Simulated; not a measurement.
# C2Cl6F6Si2, a composed functional: a self-consistent calculation at fixed positions

Program: an electronic-structure code (development build), plane waves with its own PAW datasets. The cell is strained, with displaced atoms. It was generated, and needn't be a real material.

## Input

Lengths are in Å, energies in eV and positions fractional. Keys for the starting density, mixing and convergence are left out.

```yaml
crystal:
  lattice:
    - [5.933147, 4.766003, -0.073335]
    - [5.770488, -4.564149, 0.019166]
    - [0.325949, 0.066441, -6.212575]
  atoms:
    - { symbol: C, position: [0.369388, 0.352334, 0.269665] }
    - { symbol: C, position: [0.627372, 0.663858, 0.756405] }
    - { symbol: Cl, position: [0.295026, 0.976279, 0.193163] }
    - { symbol: Cl, position: [0.048616, 0.710306, 0.799262] }
    - { symbol: Cl, position: [0.68501, 0.044859, 0.817725] }
    - { symbol: Cl, position: [0.957628, 0.290638, 0.201178] }
    - { symbol: F, position: [0.362379, 0.37232, 0.017159] }
    - { symbol: F, position: [0.629707, 0.606069, 0.972313] }
    - { symbol: Cl, position: [0.182411, 0.157228, 0.600857] }
    - { symbol: Cl, position: [0.819441, 0.823485, 0.36786] }
    - { symbol: Si, position: [0.205057, 0.209329, 0.322153] }
    - { symbol: Si, position: [0.821336, 0.825398, 0.673652] }
    - { symbol: F, position: [0.53145, 0.291834, 0.295103] }
    - { symbol: F, position: [0.694554, 0.474727, 0.691011] }
    - { symbol: F, position: [0.48945, 0.683091, 0.679244] }
    - { symbol: F, position: [0.27078, 0.511097, 0.318004] }
kpoints:
  mp_grid: { grid: [3, 3, 3], shift: [0.5, 0.5, 0.5] }
magnetization:
  spin_polarized: false
scf:
  occupations: { method: fermi_dirac }
  lower_state_search: "off"
hamiltonian:
  pseudopotentials: { kind: paw }
  xc: { exchange: { slater: 0.37, pbe: 0.63 }, correlation: lyp }
basis:
  ecutwfc: 420
```

## Result

- Free energy: -12903.4507 eV per cell, -806.4657 eV per atom (its zero depends on the PAW datasets)
- Energy extrapolated to zero smearing: -12903.4507 eV per cell
- Valence electrons: 100
- k-points at the start of the run: 14
- Spin: not polarised

Electrons near each atom are the smooth valence density's integral over a sphere (radii in Å: C 1.06, Cl 1.28, F 0.96, Si 1.40). The spheres may overlap, only waves up to 11 Å⁻¹ are summed, and the values aren't ionic charges.

| Atom | Electrons |
|---|---|
| C 1 | 5.94 |
| C 2 | 6.04 |
| Cl 3 | 6.42 |
| Cl 4 | 6.31 |
| Cl 5 | 6.34 |
| Cl 6 | 6.28 |
| F 7 | 6.68 |
| F 8 | 6.80 |
| Cl 9 | 6.51 |
| Cl 10 | 6.36 |
| Si 11 | 5.66 |
| Si 12 | 4.89 |
| F 13 | 6.94 |
| F 14 | 6.80 |
| F 15 | 7.08 |
| F 16 | 6.91 |

Long-wave Fourier components of the smooth valence density, as its integral over the cell times exp(-iG·r), in electrons:

| h k l | d, Å | Re | Im |
|---|---|---|---|
| 1 0 0 | 7.409 | -15.0 | -0.36 |
| 0 1 0 | 7.171 | -14.3 | -2.19 |
| 0 0 1 | 6.210 | -0.08 | -0.79 |
| 1 1 0 | 5.840 | -2.87 | 0.95 |
| 1 0 1 | 4.885 | -24.3 | -0.98 |
| 0 1 1 | 4.741 | -25.2 | -1.87 |
| 1 -1 0 | 4.662 | 26.3 | -1.82 |
| 0 1 -1 | 4.649 | 16.5 | 0.23 |
| 1 0 -1 | 4.644 | 14.0 | 3.20 |
| 1 1 1 | 4.380 | 13.7 | 3.86 |
| 1 1 -1 | 4.139 | -10.8 | -2.23 |
| 1 -1 1 | 3.764 | -0.81 | -0.11 |
| 2 0 0 | 3.705 | -8.20 | -4.49 |
| 1 -1 -1 | 3.694 | -1.40 | -1.80 |

This state isn't known to be the ground state.
